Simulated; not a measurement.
# YCl6LiCs2, PBE: a self-consistent calculation at fixed positions

Program: an electronic-structure code (development build), plane waves with its own PAW datasets. The cell is strained, with displaced atoms. It was generated, and needn't be a real material.

## Input

Lengths are in Å, energies in eV and positions fractional. Keys for the starting density, mixing and convergence are left out.

```yaml
crystal:
  lattice:
    - [0.08629, 5.32525, 5.24335]
    - [5.388645, -0.075636, 5.405276]
    - [5.201797, 5.300327, 0.111212]
  atoms:
    - { symbol: "Y", position: [0.950085, 0.990471, 0.01868] }
    - { symbol: Cl, position: [0.731381, 0.277224, 0.259695] }
    - { symbol: Cl, position: [0.223268, 0.751736, 0.297111] }
    - { symbol: Cl, position: [0.228848, 0.788005, 0.728095] }
    - { symbol: Cl, position: [0.70034, 0.257022, 0.772774] }
    - { symbol: Cl, position: [0.200726, 0.26731, 0.741124] }
    - { symbol: Cl, position: [0.759299, 0.761608, 0.244514] }
    - { symbol: Li, position: [0.457014, 0.537953, 0.534828] }
    - { symbol: Cs, position: [0.253879, 0.205833, 0.261664] }
    - { symbol: Cs, position: [0.731201, 0.783813, 0.760376] }
kpoints:
  mp_grid: { grid: [3, 3, 3], shift: [0.0, 0.5, 0.5] }
magnetization:
  spin_polarized: false
scf:
  occupations: { method: fermi_dirac }
  lower_state_search: "off"
hamiltonian:
  pseudopotentials: { kind: paw }
  xc: pbe
basis:
  ecutwfc: 420
```

## Result

- Free energy: -21891.9861 eV per cell, -2189.1986 eV per atom (its zero depends on the PAW datasets)
- Energy extrapolated to zero smearing: -21891.9861 eV per cell
- Valence electrons: 74
- k-points at the start of the run: 14
- Spin: not polarised

Electrons near each atom are the smooth valence density's integral over a sphere (radii in Å: Y 1.40, Cl 1.28, Li 1.40, Cs 1.40). The spheres may overlap, only waves up to 11 Å⁻¹ are summed, and the values aren't ionic charges.

| Atom | Electrons |
|---|---|
| Y 1 | 8.98 |
| Cl 2 | 6.21 |
| Cl 3 | 6.22 |
| Cl 4 | 6.27 |
| Cl 5 | 6.24 |
| Cl 6 | 6.22 |
| Cl 7 | 6.39 |
| Li 8 | 2.57 |
| Cs 9 | 6.69 |
| Cs 10 | 6.68 |

Long-wave Fourier components of the smooth valence density, as its integral over the cell times exp(-iG·r), in electrons:

| h k l | d, Å | Re | Im |
|---|---|---|---|
| 0 1 0 | 6.272 | 9.58 | 0.95 |
| 1 1 1 | 6.155 | 3.41 | 2.59 |
| 1 0 0 | 6.019 | 6.39 | 1.92 |
| 0 0 1 | 5.981 | 3.90 | -0.29 |
| 1 0 1 | 5.350 | 9.11 | 5.59 |
| 1 1 0 | 5.263 | 9.30 | 3.19 |
| 0 1 1 | 5.246 | 9.61 | -2.47 |
| 1 2 1 | 3.816 | 7.07 | 3.64 |
| 1 -1 0 | 3.781 | 7.49 | -0.74 |
| 0 1 -1 | 3.768 | 7.43 | -0.72 |
| 2 1 1 | 3.735 | 7.90 | 1.11 |
| 1 1 2 | 3.711 | 7.72 | 2.81 |
| 1 0 -1 | 3.623 | 5.99 | 7.02 |
| 1 -1 1 | 3.256 | 2.44 | 0.39 |

This state isn't known to be the ground state.
